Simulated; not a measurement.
# Sb4Nd3Pt7, PBE: a self-consistent calculation at fixed positions

Program: an electronic-structure code (development build), plane waves with its own PAW datasets. The cell is a slab in vacuum. It was generated, and needn't be a real material.

## Input

Lengths are in Å, energies in eV and positions fractional. Keys for the starting density, mixing and convergence are left out.

```yaml
crystal:
  lattice:
    - [8.388613, 0.0, 0.0]
    - [-2.2402, 8.07358, 0.0]
    - [0.0, 0.0, 13.842658]
  atoms:
    - { symbol: Sb, position: [0.100425, 0.442429, 0.077628] }
    - { symbol: Sb, position: [0.798682, 0.653847, 0.150852] }
    - { symbol: Nd, position: [0.63584, 0.323782, 0.020912] }
    - { symbol: Nd, position: [0.249639, 0.766771, 0.220375] }
    - { symbol: Nd, position: [0.941635, 0.024491, 0.107394] }
    - { symbol: Pt, position: [0.031988, 0.73467, 0.020041] }
    - { symbol: Pt, position: [0.864247, 0.36406, 0.227643] }
    - { symbol: Pt, position: [0.589219, 0.873543, 0.08872] }
    - { symbol: Pt, position: [0.367604, 0.201999, 0.145983] }
    - { symbol: Pt, position: [0.609195, 0.772657, 0.269468] }
    - { symbol: Pt, position: [0.189954, 0.411824, 0.268968] }
    - { symbol: Pt, position: [0.481397, 0.52952, 0.115651] }
    - { symbol: Sb, position: [0.313869, 0.989364, 0.046588] }
    - { symbol: Sb, position: [0.599682, 0.111268, 0.223368] }
kpoints:
  mp_grid: { grid: [3, 3, 1], shift: [0.0, 0.0, 0.0] }
magnetization:
  spin_polarized: false
scf:
  occupations: { method: fermi_dirac }
  lower_state_search: "off"
hamiltonian:
  pseudopotentials: { kind: paw }
  xc: pbe
basis:
  ecutwfc: 420
```

## Result

- Free energy: -135585.9390 eV per cell, -9684.7099 eV per atom (its zero depends on the PAW datasets)
- Energy extrapolated to zero smearing: -135584.8437 eV per cell
- Valence electrons: 228
- k-points at the start of the run: 5
- Spin: not polarised

Electrons near each atom are the smooth valence density's integral over a sphere (radii in Å: Sb 1.40, Nd 1.40, Pt 1.40). The spheres may overlap, only waves up to 11 Å⁻¹ are summed, and the values aren't ionic charges.

| Atom | Electrons |
|---|---|
| Sb 1 | 13.03 |
| Sb 2 | 13.25 |
| Nd 3 | 11.58 |
| Nd 4 | 11.51 |
| Nd 5 | 11.51 |
| Pt 6 | 16.94 |
| Pt 7 | 16.88 |
| Pt 8 | 16.96 |
| Pt 9 | 17.37 |
| Pt 10 | 16.86 |
| Pt 11 | 16.77 |
| Pt 12 | 16.95 |
| Sb 13 | 13.59 |
| Sb 14 | 13.22 |

Long-wave Fourier components of the smooth valence density, as its integral over the cell times exp(-iG·r), in electrons:

| h k l | d, Å | Re | Im |
|---|---|---|---|
| 0 0 1 | 13.843 | 118 | -150 |
| 1 0 0 | 8.083 | -19.4 | 0.62 |
| 0 1 0 | 8.074 | -12.7 | 8.86 |
| 1 0 1 | 6.980 | -2.36 | 16.2 |
| 1 0 -1 | 6.980 | -10.3 | -21.5 |
| 0 1 1 | 6.974 | 2.60 | 21.9 |
| 0 1 -1 | 6.974 | 1.82 | -5.18 |
| 0 0 2 | 6.921 | -21.8 | -102 |
| 1 -1 0 | 6.674 | -13.6 | 2.90 |
| 1 -1 1 | 6.011 | 18.0 | -16.4 |
| 1 -1 -1 | 6.011 | -23.8 | -31.3 |
| 1 0 2 | 5.257 | 12.5 | 5.61 |
| 1 0 -2 | 5.257 | 9.99 | -24.0 |
| 0 1 2 | 5.255 | 15.2 | 9.66 |

This state isn't known to be the ground state.
